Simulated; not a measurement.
# Re4In2Tl2, PBE with spin-orbit coupling: a self-consistent calculation at fixed positions

Program: an electronic-structure code (development build), plane waves with its own PAW datasets. The cell is a known structure type with other elements put in, at an estimated volume. It was generated, and needn't be a real material.

## Input

Lengths are in Å, energies in eV and positions fractional. Keys for the starting density, mixing and convergence are left out.

```yaml
crystal:
  lattice:
    - [-3.73369288, 3.73369288, 3.17782923]
    - [3.73369288, -3.73369288, 3.17782923]
    - [3.73369288, 3.73369288, -3.17782923]
  atoms:
    - { symbol: Re, position: [0.6731, 0.1731, 0.8462], spin: 2, spin_axis: [-0.60585, 0.60585, 0.51565] }
    - { symbol: Re, position: [0.1731, 0.3269, 0.5], spin: 2, spin_axis: [-0.60585, 0.60585, 0.51565] }
    - { symbol: Re, position: [0.3269, 0.8269, 0.1538], spin: 2, spin_axis: [-0.60585, 0.60585, 0.51565] }
    - { symbol: Re, position: [0.8269, 0.6731, 0.5], spin: 2, spin_axis: [-0.60585, 0.60585, 0.51565] }
    - { symbol: In, position: [0.25, 0.25, 0.0] }
    - { symbol: In, position: [0.75, 0.75, 0.0] }
    - { symbol: Tl, position: [0.75, 0.25, 0.5] }
    - { symbol: Tl, position: [0.25, 0.75, 0.5] }
kpoints:
  mp_grid: { grid: [4, 4, 4], shift: [0.0, 0.0, 0.0] }
magnetization:
  noncollinear: true
  spin_orbit: true
scf:
  occupations: { method: fermi_dirac }
hamiltonian:
  pseudopotentials: { kind: paw_fr }
  xc: pbe
basis:
  ecutwfc: 420
```

## Result

- Free energy: -77718.6631 eV per cell, -9714.8329 eV per atom (its zero depends on the PAW datasets)
- Energy extrapolated to zero smearing: -77718.4813 eV per cell
- Valence electrons: 112
- k-points at the start of the run: 24
- Spin: spinor wavefunctions
- Total spin moment of the cell: about (0.0, 0.0, 4.9) μB

Electrons near each atom are the smooth valence density's integral over a sphere (radii in Å: Re 1.40, In 1.40, Tl 1.40). The spheres may overlap, only waves up to 11 Å⁻¹ are summed, and the values aren't ionic charges. The spin moments are the program's own, under a smooth weight round each atom that overlaps its neighbours', so an atom can show some of a neighbour's spin and they needn't add up to the total.

| Atom | Electrons | Spin moment (x, y, z), μB |
|---|---|---|
| Re 1 | 13.52 | 0.01, -0.01, 0.87 |
| Re 2 | 13.52 | -0.03, 0.03, 0.87 |
| Re 3 | 13.52 | 0.01, -0.01, 0.87 |
| Re 4 | 13.52 | -0.03, 0.03, 0.87 |
| In 5 | 11.35 | 0.00, 0.00, -0.01 |
| In 6 | 11.35 | 0.00, 0.00, -0.01 |
| Tl 7 | 12.16 | 0.00, 0.00, 0.09 |
| Tl 8 | 12.16 | 0.00, 0.00, 0.09 |

Long-wave Fourier components of the smooth valence density, as its integral over the cell times exp(-iG·r), in electrons:

| h k l | d, Å | Re | Im |
|---|---|---|---|
| 0 0 1 | 5.280 | -10.0 | 0.00 |
| 1 -1 0 | 5.280 | -10.0 | 0.00 |
| 1 -1 -1 | 3.734 | 12.0 | 0.00 |
| 1 -1 1 | 3.734 | 12.0 | 0.00 |
| 1 1 -1 | 3.178 | 4.30 | 0.00 |
| 2 -1 0 | 2.956 | 23.6 | 0.00 |
| 2 -1 -1 | 2.956 | -23.6 | 0.00 |
| 0 1 1 | 2.956 | 23.6 | 0.00 |
| 0 1 -2 | 2.956 | -23.6 | 0.00 |
| 1 0 1 | 2.956 | -23.6 | 0.00 |
| 1 0 -2 | 2.956 | 23.6 | 0.00 |
| 1 -2 0 | 2.956 | -23.6 | 0.00 |
| 1 -2 1 | 2.956 | 23.6 | 0.00 |
| 0 2 -1 | 2.723 | -7.89 | 0.00 |

This state isn't known to be the ground state.
